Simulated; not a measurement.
# Cs4O8Li2V2, PBE +U: a self-consistent calculation at fixed positions

Program: an electronic-structure code (development build), plane waves with its own PAW datasets. The cell is strained, with displaced atoms. It was generated, and needn't be a real material.

## Input

Lengths are in Å, energies in eV and positions fractional. Keys for the starting density, mixing and convergence are left out.

```yaml
crystal:
  lattice:
    - [6.027558, 0.000557, -0.026428]
    - [3.013222, -5.995189, 0.072971]
    - [0.035302, 0.114974, -8.216423]
  atoms:
    - { symbol: Cs, position: [0.401274, 0.205655, 0.050245] }
    - { symbol: Cs, position: [0.608737, 0.794684, 0.547524] }
    - { symbol: O, position: [0.368027, 0.275356, 0.413634] }
    - { symbol: O, position: [0.638963, 0.728112, 0.920992] }
    - { symbol: O, position: [0.100514, 0.330222, 0.718714] }
    - { symbol: O, position: [0.901713, 0.678215, 0.207852] }
    - { symbol: O, position: [0.581319, 0.31719, 0.711435] }
    - { symbol: O, position: [0.435395, 0.667578, 0.203905] }
    - { symbol: Li, position: [0.810876, 0.396533, 0.818357] }
    - { symbol: Li, position: [0.195604, 0.608015, 0.322595] }
    - { symbol: Cs, position: [0.928396, 0.1222, 0.402636] }
    - { symbol: Cs, position: [0.074249, 0.857186, 0.914607] }
    - { symbol: O, position: [0.166025, 0.679797, 0.561454] }
    - { symbol: O, position: [0.837271, 0.333654, 0.065468] }
    - { symbol: V, position: [0.29864, 0.398077, 0.605172] }
    - { symbol: V, position: [0.707893, 0.606553, 0.105036] }
kpoints:
  mp_grid: { grid: [4, 3, 3], shift: [0.0, 0.5, 0.5] }
magnetization:
  spin_polarized: false
scf:
  occupations: { method: gaussian, width: 0.0237 }
  lower_state_search: "off"
hamiltonian:
  pseudopotentials: { kind: paw }
  xc: pbe
  hubbard:
    projectors: all-electron-ortho-atomic
    sites: [{ species: V, l: d, u: 5.64, j: 0.69 }]
basis:
  ecutwfc: 420
```

## Result

- Free energy: -33461.6803 eV per cell, -2091.3550 eV per atom (its zero depends on the PAW datasets)
- Energy extrapolated to zero smearing: -33461.6803 eV per cell
- Valence electrons: 116
- k-points at the start of the run: 19
- Spin: not polarised

Electrons near each atom are the smooth valence density's integral over a sphere (radii in Å: Cs 1.40, O 0.95, Li 1.40, V 1.40). The spheres may overlap, only waves up to 11 Å⁻¹ are summed, and the values aren't ionic charges.

| Atom | Electrons |
|---|---|
| Cs 1 | 6.71 |
| Cs 2 | 6.71 |
| O 3 | 5.70 |
| O 4 | 5.72 |
| O 5 | 5.71 |
| O 6 | 5.76 |
| O 7 | 5.66 |
| O 8 | 5.73 |
| Li 9 | 3.82 |
| Li 10 | 3.63 |
| Cs 11 | 6.71 |
| Cs 12 | 6.71 |
| O 13 | 5.70 |
| O 14 | 5.77 |
| V 15 | 14.45 |
| V 16 | 15.28 |

Eigenvalues of the Hubbard occupation matrices (for one spin):

- V 15 3d: 0.28 0.29 0.35 0.35 0.37
- V 16 3d: 0.29 0.29 0.36 0.36 0.37

Long-wave Fourier components of the smooth valence density, as its integral over the cell times exp(-iG·r), in electrons:

| h k l | d, Å | Re | Im |
|---|---|---|---|
| 0 0 1 | 8.214 | 0.99 | -0.77 |
| 0 1 0 | 5.994 | -26.7 | 1.05 |
| 1 0 0 | 5.385 | -5.77 | 0.90 |
| 1 1 0 | 5.385 | -7.23 | 1.40 |
| 0 1 -1 | 4.908 | -13.2 | 11.1 |
| 0 1 1 | 4.778 | 11.7 | 10.5 |
| 1 0 1 | 4.546 | 10.3 | 23.0 |
| 1 1 -1 | 4.514 | 7.55 | -23.6 |
| 1 1 1 | 4.493 | -10.1 | -24.0 |
| 1 0 -1 | 4.462 | -9.27 | 23.0 |
| 0 0 2 | 4.107 | 8.06 | -20.8 |
| 0 1 -2 | 3.434 | 5.43 | -19.1 |
| 0 1 2 | 3.344 | 7.05 | 22.4 |
| 1 -1 0 | 3.330 | 15.3 | -0.67 |

This state isn't known to be the ground state.
